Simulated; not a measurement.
# Zn2Ni2Cu4, PBE: a self-consistent calculation at fixed positions

Program: an electronic-structure code (development build), plane waves with its own PAW datasets. The cell is strained, with displaced atoms. It was generated, and needn't be a real material.

## Input

Lengths are in Å, energies in eV and positions fractional. Keys for the starting density, mixing and convergence are left out.

```yaml
crystal:
  lattice:
    - [7.445167, 0.007749, -0.008831]
    - [0.003874, 3.662308, -0.050381]
    - [-0.004416, -0.050381, 3.673682]
  atoms:
    - { symbol: Zn, position: [0.24247, 0.485409, 0.970371] }
    - { symbol: Zn, position: [0.73652, 0.457182, 0.980652] }
    - { symbol: Ni, position: [0.997356, 0.97899, 0.006363] }
    - { symbol: Ni, position: [0.507462, 0.982647, 0.011734] }
    - { symbol: Cu, position: [0.018733, 0.46112, 0.539812] }
    - { symbol: Cu, position: [0.478998, 0.483599, 0.503722] }
    - { symbol: Cu, position: [0.261504, 0.997301, 0.484536] }
    - { symbol: Cu, position: [0.749626, 0.991243, 0.481334] }
kpoints:
  mp_grid: { grid: [3, 5, 5], shift: [0.5, 0.5, 0.0] }
magnetization:
  spin_polarized: false
scf:
  occupations: { method: fermi_dirac }
  lower_state_search: "off"
hamiltonian:
  pseudopotentials: { kind: paw }
  xc: pbe
basis:
  ecutwfc: 420
```

## Result

- Free energy: -44818.6588 eV per cell, -5602.3324 eV per atom (its zero depends on the PAW datasets)
- Energy extrapolated to zero smearing: -44818.6107 eV per cell
- Valence electrons: 136
- k-points at the start of the run: 38
- Spin: not polarised

Electrons near each atom are the smooth valence density's integral over a sphere (radii in Å: Zn 1.40, Ni 1.38, Cu 1.40). The spheres may overlap, only waves up to 11 Å⁻¹ are summed, and the values aren't ionic charges.

| Atom | Electrons |
|---|---|
| Zn 1 | 11.63 |
| Zn 2 | 11.48 |
| Ni 3 | 17.62 |
| Ni 4 | 17.71 |
| Cu 5 | 18.72 |
| Cu 6 | 18.75 |
| Cu 7 | 18.82 |
| Cu 8 | 18.64 |

Long-wave Fourier components of the smooth valence density, as the integral over the cell of the density times exp(-iG·r), in electrons:

| h k l | d, Å | Re | Im |
|---|---|---|---|
| 1 0 0 | 7.445 | -1.72 | -3.40 |
| 2 0 0 | 3.723 | 10.4 | -0.74 |
| 0 0 1 | 3.673 | -14.4 | 2.09 |
| 0 1 0 | 3.661 | 11.7 | -4.08 |
| 1 0 -1 | 3.297 | -0.16 | 0.73 |
| 1 0 1 | 3.291 | 2.71 | 8.66 |
| 1 1 0 | 3.288 | -0.29 | 3.32 |
| 1 -1 0 | 3.283 | -0.74 | 6.57 |
| 0 1 -1 | 2.629 | 7.82 | 14.2 |
| 2 0 -1 | 2.618 | 9.83 | -7.84 |
| 2 1 0 | 2.613 | -13.5 | 2.94 |
| 2 0 1 | 2.611 | 12.1 | -2.47 |
| 2 -1 0 | 2.608 | -12.0 | 2.41 |
| 0 1 1 | 2.558 | 10.7 | -6.28 |

This state isn't known to be the ground state. Spin polarisation was switched off, and a magnetic state may lie much lower.
